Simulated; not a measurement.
# B4W4Co4, PBE: a self-consistent calculation at fixed positions

Program: an electronic-structure code (development build), plane waves with its own PAW datasets. The cell is a slab in vacuum. It was generated, and needn't be a real material.

## Input

Lengths are in Å, energies in eV and positions fractional. Keys for the starting density, mixing and convergence are left out.

```yaml
crystal:
  lattice:
    - [5.771089, 0.0, 0.0]
    - [0.012498, 3.202074, 0.0]
    - [0.0, 0.0, 22.91026448]
  atoms:
    - { symbol: B, position: [0.761574, 0.248424, 0.53363155] }
    - { symbol: B, position: [0.742968, 0.718048, 0.3892602] }
    - { symbol: B, position: [0.257757, 0.264174, 0.60996295] }
    - { symbol: B, position: [0.23279, 0.750986, 0.46205892] }
    - { symbol: W, position: [0.023734, 0.249564, 0.40459879] }
    - { symbol: W, position: [0.476763, 0.733891, 0.54996293] }
    - { symbol: W, position: [0.51891, 0.257482, 0.44512691] }
    - { symbol: W, position: [0.987172, 0.762756, 0.59440263] }
    - { symbol: Co, position: [0.130354, 0.263253, 0.52076087] }
    - { symbol: Co, position: [0.345733, 0.741182, 0.37101274] }
    - { symbol: Co, position: [0.620676, 0.261498, 0.62898726] }
    - { symbol: Co, position: [0.852746, 0.740614, 0.48043462] }
kpoints:
  mp_grid: { grid: [3, 6, 1], shift: [0.5, 0.0, 0.0] }
magnetization:
  spin_polarized: false
scf:
  occupations: { method: fermi_dirac }
  lower_state_search: "off"
hamiltonian:
  pseudopotentials: { kind: paw }
  xc: pbe
efield:
  axis: 3
  dipole_correction: true
  amplitude: -0.286
basis:
  ecutwfc: 420
```

## Result

- Free energy: -62663.8966 eV per cell, -5221.9914 eV per atom (its zero depends on the PAW datasets)
- Energy extrapolated to zero smearing: -62663.6979 eV per cell
- Valence electrons: 136
- k-points at the start of the run: 10
- Spin: not polarised

Electrons near each atom are the smooth valence density's integral over a sphere (radii in Å: B 1.15, W 1.40, Co 1.39). The spheres may overlap, only waves up to 11 Å⁻¹ are summed, and the values aren't ionic charges.

| Atom | Electrons |
|---|---|
| B 1 | 3.13 |
| B 2 | 2.84 |
| B 3 | 2.90 |
| B 4 | 3.12 |
| W 5 | 12.54 |
| W 6 | 12.62 |
| W 7 | 12.64 |
| W 8 | 12.47 |
| Co 9 | 17.62 |
| Co 10 | 16.79 |
| Co 11 | 16.65 |
| Co 12 | 17.63 |

Long-wave Fourier components of the smooth valence density, as its integral over the cell times exp(-iG·r), in electrons:

| h k l | d, Å | Re | Im |
|---|---|---|---|
| 0 0 1 | 22.910 | -116 | -0.39 |
| 0 0 2 | 11.455 | 67.5 | 0.57 |
| 0 0 3 | 7.637 | -15.4 | -0.41 |
| 1 0 0 | 5.771 | 0.19 | -2.14 |
| 0 0 4 | 5.728 | -16.2 | -0.10 |
| 1 0 1 | 5.596 | -15.8 | 0.08 |
| 1 0 -1 | 5.596 | 8.77 | 2.58 |
| 1 0 2 | 5.154 | 26.0 | 2.08 |
| 1 0 -2 | 5.154 | -4.07 | -0.82 |
| 1 0 3 | 4.604 | -21.9 | -2.88 |
| 1 0 -3 | 4.604 | -11.5 | -2.27 |
| 0 0 5 | 4.582 | 18.7 | 0.80 |
| 1 0 4 | 4.065 | 4.31 | 1.93 |
| 1 0 -4 | 4.065 | 28.1 | 4.93 |

This state isn't known to be the ground state.
